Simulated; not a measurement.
# Bi6S6O4, r2SCAN: a self-consistent calculation at fixed positions

Program: an electronic-structure code (development build), plane waves with its own PAW datasets. The cell is a slab in vacuum. It was generated, and needn't be a real material.

## Input

Lengths are in Å, energies in eV and positions fractional. Keys for the starting density, mixing and convergence are left out.

```yaml
crystal:
  lattice:
    - [3.925765, 0.0, 0.0]
    - [-1.959012, 20.486707, 0.0]
    - [0.0, 0.0, 20.13697308]
  atoms:
    - { symbol: Bi, position: [0.878367, 0.908324, 0.56387018] }
    - { symbol: Bi, position: [0.017448, 0.126593, 0.53904086] }
    - { symbol: Bi, position: [0.807693, 0.595405, 0.5753325] }
    - { symbol: Bi, position: [0.198265, 0.43009, 0.50478199] }
    - { symbol: Bi, position: [0.665446, 0.237895, 0.43663769] }
    - { symbol: Bi, position: [0.410117, 0.761763, 0.47578761] }
    - { symbol: S, position: [0.85787, 0.726158, 0.57789088] }
    - { symbol: S, position: [0.12014, 0.29689, 0.52936022] }
    - { symbol: S, position: [0.731464, 0.422923, 0.42210912] }
    - { symbol: S, position: [0.230639, 0.579669, 0.49454338] }
    - { symbol: S, position: [0.488177, 0.052599, 0.43453075] }
    - { symbol: S, position: [0.441859, 0.975884, 0.45119924] }
    - { symbol: O, position: [0.987495, 0.832213, 0.46604927] }
    - { symbol: O, position: [0.363783, 0.839649, 0.5563155] }
    - { symbol: O, position: [0.112207, 0.174257, 0.43516226] }
    - { symbol: O, position: [0.574535, 0.176616, 0.52674794] }
kpoints:
  mp_grid: { grid: [5, 1, 1], shift: [0.5, 0.5, 0.0] }
magnetization:
  spin_polarized: false
scf:
  occupations: { method: fermi_dirac, width: 0.0603 }
  lower_state_search: "off"
hamiltonian:
  pseudopotentials: { kind: paw }
  xc: r2scan
efield:
  axis: 3
  dipole_correction: true
  amplitude: -0.06
basis:
  ecutwfc: 500
```

## Result

- Free energy: -82165.8341 eV per cell, -5135.3646 eV per atom (its zero depends on the PAW datasets)
- Energy extrapolated to zero smearing: -82165.7891 eV per cell
- Valence electrons: 150
- k-points at the start of the run: 3
- Spin: not polarised

Electrons near each atom are the smooth valence density's integral over a sphere (radii in Å: Bi 1.40, S 1.32, O 0.95). The spheres may overlap, only waves up to 11 Å⁻¹ are summed, and the values aren't ionic charges.

| Atom | Electrons |
|---|---|
| Bi 1 | 12.52 |
| Bi 2 | 12.68 |
| Bi 3 | 12.81 |
| Bi 4 | 12.71 |
| Bi 5 | 12.60 |
| Bi 6 | 12.53 |
| S 7 | 5.14 |
| S 8 | 5.17 |
| S 9 | 5.24 |
| S 10 | 5.33 |
| S 11 | 6.08 |
| S 12 | 6.06 |
| O 13 | 5.48 |
| O 14 | 5.52 |
| O 15 | 5.58 |
| O 16 | 5.67 |

Long-wave Fourier components of the smooth valence density, as its integral over the cell times exp(-iG·r), in electrons:

| h k l | d, Å | Re | Im |
|---|---|---|---|
| 0 1 0 | 20.487 | 9.32 | -1.57 |
| 0 0 1 | 20.137 | -140 | 4.69 |
| 0 1 1 | 14.361 | -21.4 | 0.41 |
| 0 1 -1 | 14.361 | 3.97 | 3.39 |
| 0 2 0 | 10.243 | -15.0 | -2.83 |
| 0 0 2 | 10.069 | 112 | -7.99 |
| 0 2 1 | 9.130 | 17.2 | 5.88 |
| 0 2 -1 | 9.130 | 11.6 | -1.83 |
| 0 1 2 | 9.036 | 27.8 | -0.33 |
| 0 1 -2 | 9.036 | -14.0 | -5.00 |
| 0 2 2 | 7.181 | -17.3 | -7.16 |
| 0 2 -2 | 7.181 | -7.77 | 7.33 |
| 0 3 0 | 6.829 | -27.6 | 3.14 |
| 0 0 3 | 6.712 | -74.6 | 9.17 |

This state isn't known to be the ground state.
